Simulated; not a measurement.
# Hf2Co2Bi6, a composed functional: a self-consistent calculation at fixed positions

Program: an electronic-structure code (development build), plane waves with its own PAW datasets. The cell is a known structure type with other elements put in, at an estimated volume. It was generated, and needn't be a real material.

## Input

Lengths are in Å, energies in eV and positions fractional. Keys for the starting density, mixing and convergence are left out.

```yaml
crystal:
  lattice:
    - [6.948216, 0.0, 0.0]
    - [-3.474108, 6.017333, 0.0]
    - [0.0, 0.0, 5.819042]
  atoms:
    - { symbol: Hf, position: [0.3333, 0.6667, 0.75] }
    - { symbol: Hf, position: [0.6666, 0.3333, 0.25] }
    - { symbol: Co, position: [0.0, 0.0, 0.0] }
    - { symbol: Co, position: [0.0, 0.0, 0.5] }
    - { symbol: Bi, position: [0.1545, 0.8455, 0.25] }
    - { symbol: Bi, position: [0.309, 0.1545, 0.75] }
    - { symbol: Bi, position: [0.1545, 0.309, 0.25] }
    - { symbol: Bi, position: [0.8455, 0.1545, 0.75] }
    - { symbol: Bi, position: [0.691, 0.8455, 0.25] }
    - { symbol: Bi, position: [0.8455, 0.691, 0.75] }
kpoints:
  mp_grid: { grid: [3, 3, 3], shift: [0.0, 0.0, 0.0] }
magnetization:
  spin_polarized: false
scf:
  occupations: { method: fermi_dirac, width: 0.0128 }
  lower_state_search: "off"
hamiltonian:
  pseudopotentials: { kind: paw }
  xc:
    exchange: { pbe: { weight: 1.0, kappa: 0.554, mu: 0.1778 } }
    correlation: pbesol
basis:
  ecutwfc: 420
```

## Result

- Free energy: -115541.9520 eV per cell, -11554.1952 eV per atom (its zero depends on the PAW datasets)
- Energy extrapolated to zero smearing: -115541.9475 eV per cell
- Valence electrons: 176
- k-points at the start of the run: 8
- Spin: not polarised

Electrons near each atom are the smooth valence density's integral over a sphere (radii in Å: Hf 1.40, Co 1.39, Bi 1.40). The spheres may overlap, only waves up to 11 Å⁻¹ are summed, and the values aren't ionic charges.

| Atom | Electrons |
|---|---|
| Hf 1 | 23.64 |
| Hf 2 | 23.64 |
| Co 3 | 17.99 |
| Co 4 | 17.99 |
| Bi 5 | 13.07 |
| Bi 6 | 13.07 |
| Bi 7 | 13.07 |
| Bi 8 | 13.07 |
| Bi 9 | 13.07 |
| Bi 10 | 13.07 |

Long-wave Fourier components of the smooth valence density, as its integral over the cell times exp(-iG·r), in electrons:

| h k l | d, Å | Re | Im |
|---|---|---|---|
| 0 1 0 | 6.017 | 27.6 | 0.00 |
| 1 0 0 | 6.017 | 27.5 | -0.01 |
| 1 -1 0 | 6.017 | 27.5 | -0.01 |
| 0 1 1 | 4.183 | -20.4 | 0.00 |
| 0 1 -1 | 4.183 | 20.4 | 0.00 |
| 1 0 1 | 4.183 | 20.4 | 0.01 |
| 1 0 -1 | 4.183 | -20.4 | -0.01 |
| 1 -1 1 | 4.183 | -20.4 | -0.01 |
| 1 -1 -1 | 4.183 | 20.4 | 0.01 |
| 1 1 0 | 3.474 | 47.6 | 0.01 |
| 1 -2 0 | 3.474 | 47.6 | 0.01 |
| 2 -1 0 | 3.474 | 47.6 | 0.02 |
| 0 2 0 | 3.009 | -14.8 | 0.00 |
| 2 0 0 | 3.009 | -14.8 | -0.01 |

This state isn't known to be the ground state.
